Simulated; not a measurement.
# F3Mo, PBE with spin-orbit coupling: a self-consistent calculation at fixed positions

Program: an electronic-structure code (development build), plane waves with its own PAW datasets. The cell is strained, with displaced atoms. It was generated, and needn't be a real material.

## Input

Lengths are in Å, energies in eV and positions fractional. Keys for the starting density, mixing and convergence are left out.

```yaml
crystal:
  lattice:
    - [3.887296, -0.022629, 0.034309]
    - [-0.022629, 3.890335, 0.053457]
    - [0.034309, 0.053457, 3.86366]
  atoms:
    - { symbol: F, position: [0.47853, 0.001079, 0.979409] }
    - { symbol: F, position: [0.98162, 0.516684, 0.992287] }
    - { symbol: F, position: [0.027567, 0.003741, 0.514084] }
    - { symbol: Mo, position: [0.992555, 0.016601, 0.990351], spin: 2, spin_axis: [0.00888, 0.01383, 0.99986] }
kpoints:
  mp_grid: { grid: [5, 5, 5], shift: [0.5, 0.5, 0.0] }
magnetization:
  noncollinear: true
  spin_orbit: true
scf:
  occupations: { method: fermi_dirac }
hamiltonian:
  pseudopotentials: { kind: paw_fr }
  xc: pbe
basis:
  ecutwfc: 420
```

## Result

- Free energy: -7381.6209 eV per cell, -1845.4052 eV per atom (its zero depends on the PAW datasets)
- Energy extrapolated to zero smearing: -7381.5952 eV per cell
- Valence electrons: 35
- k-points at the start of the run: 125
- Spin: spinor wavefunctions
- Total spin moment of the cell: about (-0.2, -2.4, 0.9) μB

Electrons near each atom are the smooth valence density's integral over a sphere (radii in Å: F 0.96, Mo 1.40). The spheres may overlap, only waves up to 11 Å⁻¹ are summed, and the values aren't ionic charges. The spin moments are the program's own, under a smooth weight round each atom that overlaps its neighbours', so an atom can show some of a neighbour's spin and they needn't add up to the total.

| Atom | Electrons | Spin moment (x, y, z), μB |
|---|---|---|
| F 1 | 6.84 | -0.02, -0.36, 0.13 |
| F 2 | 6.83 | -0.02, -0.35, 0.13 |
| F 3 | 6.85 | -0.03, -0.37, 0.14 |
| Mo 4 | 13.57 | -0.11, -1.62, 0.61 |

Long-wave Fourier components of the smooth valence density, as the integral over the cell of the density times exp(-iG·r), in electrons:

| h k l | d, Å | Re | Im |
|---|---|---|---|
| 0 1 0 | 3.889 | 15.5 | -0.53 |
| 1 0 0 | 3.887 | 15.4 | -0.72 |
| 0 0 1 | 3.862 | 15.4 | 2.18 |
| 0 1 1 | 2.779 | 1.87 | 1.21 |
| 1 -1 0 | 2.766 | 1.88 | -1.59 |
| 1 0 1 | 2.764 | 2.09 | 1.60 |
| 1 1 0 | 2.733 | 1.71 | -2.14 |
| 1 0 -1 | 2.715 | 1.77 | 0.66 |
| 0 1 -1 | 2.703 | 1.66 | -1.39 |
| 1 1 1 | 2.265 | -7.66 | -0.12 |
| 1 -1 -1 | 2.256 | -7.93 | -0.06 |
| 1 -1 1 | 2.241 | -7.63 | -0.18 |
| 1 1 -1 | 2.198 | -7.90 | 0.01 |
| 0 2 0 | 1.944 | 15.7 | -1.92 |

This state isn't known to be the ground state.
